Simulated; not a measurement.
# La3Mg3Tl3, a composed functional: a self-consistent calculation at fixed positions

Program: an electronic-structure code (development build), plane waves with its own PAW datasets. The cell matches entry 7222792 of the Crystallography Open Database, at 1.032 times its volume per atom.

## Input

Lengths are in Å, energies in eV and positions fractional. Keys for the starting density, mixing and convergence are left out.

```yaml
crystal:
  lattice:
    - [7.894849, 0.0, 0.0]
    - [-3.947424, 6.837143, 0.0]
    - [0.0, 0.0, 4.828458]
  atoms:
    - { symbol: La, position: [0.42374, 0.0, 0.0] }
    - { symbol: La, position: [0.57626, 0.57626, 0.0] }
    - { symbol: La, position: [0.0, 0.42374, 0.0] }
    - { symbol: Mg, position: [0.7552, 0.0, 0.5] }
    - { symbol: Mg, position: [0.2448, 0.2448, 0.5] }
    - { symbol: Mg, position: [0.0, 0.7552, 0.5] }
    - { symbol: Tl, position: [0.0, 0.0, 0.0] }
    - { symbol: Tl, position: [0.6667, 0.3333, 0.5] }
    - { symbol: Tl, position: [0.3333, 0.6667, 0.5] }
kpoints:
  mp_grid: { grid: [3, 3, 4], shift: [0.0, 0.0, 0.0] }
magnetization:
  spin_polarized: false
scf:
  occupations: { method: fermi_dirac }
  lower_state_search: "off"
hamiltonian:
  pseudopotentials: { kind: paw }
  xc: { exchange: { rpbe: 0.8, b88: 0.2 }, correlation: pbe }
basis:
  ecutwfc: 420
```

## Result

- Free energy: -58964.9064 eV per cell, -6551.6563 eV per atom (its zero depends on the PAW datasets)
- Energy extrapolated to zero smearing: -58964.8398 eV per cell
- Valence electrons: 102
- k-points at the start of the run: 12
- Spin: not polarised

Electrons near each atom are the smooth valence density's integral over a sphere (radii in Å: La 1.40, Mg 1.40, Tl 1.40). The spheres may overlap, only waves up to 11 Å⁻¹ are summed, and the values aren't ionic charges.

| Atom | Electrons |
|---|---|
| La 1 | 8.17 |
| La 2 | 8.17 |
| La 3 | 8.17 |
| Mg 4 | 8.85 |
| Mg 5 | 8.85 |
| Mg 6 | 8.85 |
| Tl 7 | 11.42 |
| Tl 8 | 11.45 |
| Tl 9 | 11.45 |

Long-wave Fourier components of the smooth valence density, as its integral over the cell times exp(-iG·r), in electrons:

| h k l | d, Å | Re | Im |
|---|---|---|---|
| 1 0 0 | 6.837 | 2.88 | 0.00 |
| 0 1 0 | 6.837 | 2.88 | 0.00 |
| 1 -1 0 | 6.837 | 2.87 | 0.00 |
| 0 0 1 | 4.829 | -14.1 | 0.00 |
| 1 1 0 | 3.947 | 12.4 | 5.16 |
| 2 -1 0 | 3.947 | 12.4 | -5.16 |
| 1 -2 0 | 3.947 | 12.4 | 5.16 |
| 0 1 1 | 3.944 | 4.82 | 0.00 |
| 0 1 -1 | 3.944 | 4.82 | 0.00 |
| 1 0 1 | 3.944 | 4.82 | 0.00 |
| 1 0 -1 | 3.944 | 4.82 | 0.00 |
| 1 -1 1 | 3.944 | 4.83 | 0.00 |
| 1 -1 -1 | 3.944 | 4.83 | 0.00 |
| 2 0 0 | 3.419 | 2.85 | 0.00 |

This state isn't known to be the ground state.
